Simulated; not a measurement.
# SiGa2Er3Fe3, r2SCAN: a self-consistent calculation at fixed positions

Program: an electronic-structure code (development build), plane waves with its own PAW datasets. The cell is a known structure type with other elements put in, then strained and with its atoms displaced. It was generated, and needn't be a real material.

## Input

Lengths are in Å, energies in eV and positions fractional. Keys for the starting density, mixing and convergence are left out.

```yaml
crystal:
  lattice:
    - [3.520638, 5.899398, 0.031689]
    - [-3.433887, 5.849312, -0.039653]
    - [0.0435, -0.002804, 4.045617]
  atoms:
    - { symbol: Si, position: [0.997414, 0.008573, 0.491624] }
    - { symbol: Ga, position: [0.325682, 0.333584, 0.964825] }
    - { symbol: Ga, position: [0.685501, 0.66231, 0.98704] }
    - { symbol: Er, position: [0.553916, 0.440238, 0.512724] }
    - { symbol: Er, position: [0.423932, 0.999434, 0.516273] }
    - { symbol: Er, position: [0.983417, 0.565687, 0.464898] }
    - { symbol: Fe, position: [0.265308, 0.735896, 0.008388] }
    - { symbol: Fe, position: [0.761848, 0.977857, 0.989037] }
    - { symbol: Fe, position: [0.013186, 0.273417, 0.981275] }
kpoints:
  mp_grid: { grid: [3, 3, 5], shift: [0.5, 0.5, 0.5] }
magnetization:
  spin_polarized: false
scf:
  occupations: { method: fermi_dirac, width: 0.0751 }
hamiltonian:
  pseudopotentials: { kind: paw }
  xc: r2scan
basis:
  ecutwfc: 500
```

## Result

- Free energy: -57964.7528 eV per cell, -6440.5281 eV per atom (its zero depends on the PAW datasets)
- Energy extrapolated to zero smearing: -57964.3275 eV per cell
- Valence electrons: 144
- k-points at the start of the run: 23
- Spin: not polarised

Electrons near each atom are the smooth valence density's integral over a sphere (radii in Å: Si 1.40, Ga 1.40, Er 1.40, Fe 1.40). The spheres may overlap, only waves up to 11 Å⁻¹ are summed, and the values aren't ionic charges.

| Atom | Electrons |
|---|---|
| Si 1 | 3.19 |
| Ga 2 | 12.41 |
| Ga 3 | 12.44 |
| Er 4 | 20.05 |
| Er 5 | 20.05 |
| Er 6 | 20.13 |
| Fe 7 | 15.48 |
| Fe 8 | 15.46 |
| Fe 9 | 15.61 |

Long-wave Fourier components of the smooth valence density, as its integral over the cell times exp(-iG·r), in electrons:

| h k l | d, Å | Re | Im |
|---|---|---|---|
| 1 0 0 | 6.022 | -9.03 | -1.24 |
| 0 1 0 | 5.946 | -14.5 | 2.56 |
| 1 1 0 | 5.874 | -16.1 | -1.96 |
| 0 0 1 | 4.045 | 7.62 | 4.22 |
| 1 -1 0 | 3.476 | -5.16 | 0.54 |
| 2 1 0 | 3.433 | -18.1 | -4.27 |
| 1 2 0 | 3.391 | -10.5 | 4.56 |
| 1 0 1 | 3.385 | 16.0 | -5.99 |
| 0 1 -1 | 3.374 | 5.77 | -1.18 |
| 1 1 -1 | 3.334 | 8.00 | 2.02 |
| 1 0 -1 | 3.331 | 14.9 | 5.62 |
| 1 1 1 | 3.329 | 10.2 | 2.72 |
| 0 1 1 | 3.316 | 15.6 | 4.15 |
| 2 0 0 | 3.011 | 12.1 | 8.67 |

This state isn't known to be the ground state.
